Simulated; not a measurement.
# YP, revPBE: a self-consistent calculation at fixed positions

Program: an electronic-structure code (development build), plane waves with its own PAW datasets. The cell matches entry 1538593 of the Crystallography Open Database, at 0.978 times its volume per atom.

## Input

Lengths are in Å, energies in eV and positions fractional. Keys for the starting density, mixing and convergence are left out.

```yaml
crystal:
  lattice:
    - [0.0, 2.80488, 2.80488]
    - [2.80488, 0.0, 2.80488]
    - [2.80488, 2.80488, 0.0]
  atoms:
    - { symbol: "Y", position: [0.5, 0.5, 0.5] }
    - { symbol: P, position: [0.0, 0.0, 0.0] }
kpoints:
  mp_grid: { grid: [6, 6, 6], shift: [0.0, 0.0, 0.0] }
magnetization:
  spin_polarized: false
scf:
  occupations: { method: fermi_dirac }
  lower_state_search: "off"
hamiltonian:
  pseudopotentials: { kind: paw }
  xc: revpbe
basis:
  ecutwfc: 420
```

## Result

- Free energy: -4614.7927 eV per cell, -2307.3963 eV per atom (its zero depends on the PAW datasets)
- Energy extrapolated to zero smearing: -4614.7876 eV per cell
- Valence electrons: 16
- k-points at the start of the run: 16
- Spin: not polarised

Electrons near each atom are the smooth valence density's integral over a sphere (radii in Å: Y 1.40, P 1.39). The spheres may overlap, only waves up to 11 Å⁻¹ are summed, and the values aren't ionic charges.

| Atom | Electrons |
|---|---|
| Y 1 | 8.91 |
| P 2 | 4.67 |

Long-wave Fourier components of the smooth valence density, as the integral over the cell of the density times exp(-iG·r), in electrons:

| h k l | d, Å | Re | Im |
|---|---|---|---|
| 0 0 1 | 3.239 | -3.52 | 0.00 |
| 0 1 0 | 3.239 | -3.52 | 0.00 |
| 1 0 0 | 3.239 | -3.52 | 0.00 |
| 1 1 1 | 3.239 | -3.52 | 0.00 |
| 0 1 1 | 2.805 | 6.40 | 0.00 |
| 1 0 1 | 2.805 | 6.40 | 0.00 |
| 1 1 0 | 2.805 | 6.40 | 0.00 |
| 0 1 -1 | 1.983 | 3.05 | 0.00 |
| 1 0 -1 | 1.983 | 3.05 | 0.00 |
| 1 1 2 | 1.983 | 3.05 | 0.00 |
| 1 -1 0 | 1.983 | 3.05 | 0.00 |
| 1 2 1 | 1.983 | 3.05 | 0.00 |
| 2 1 1 | 1.983 | 3.05 | 0.00 |
| 0 1 2 | 1.691 | -2.02 | 0.00 |

This state isn't known to be the ground state.
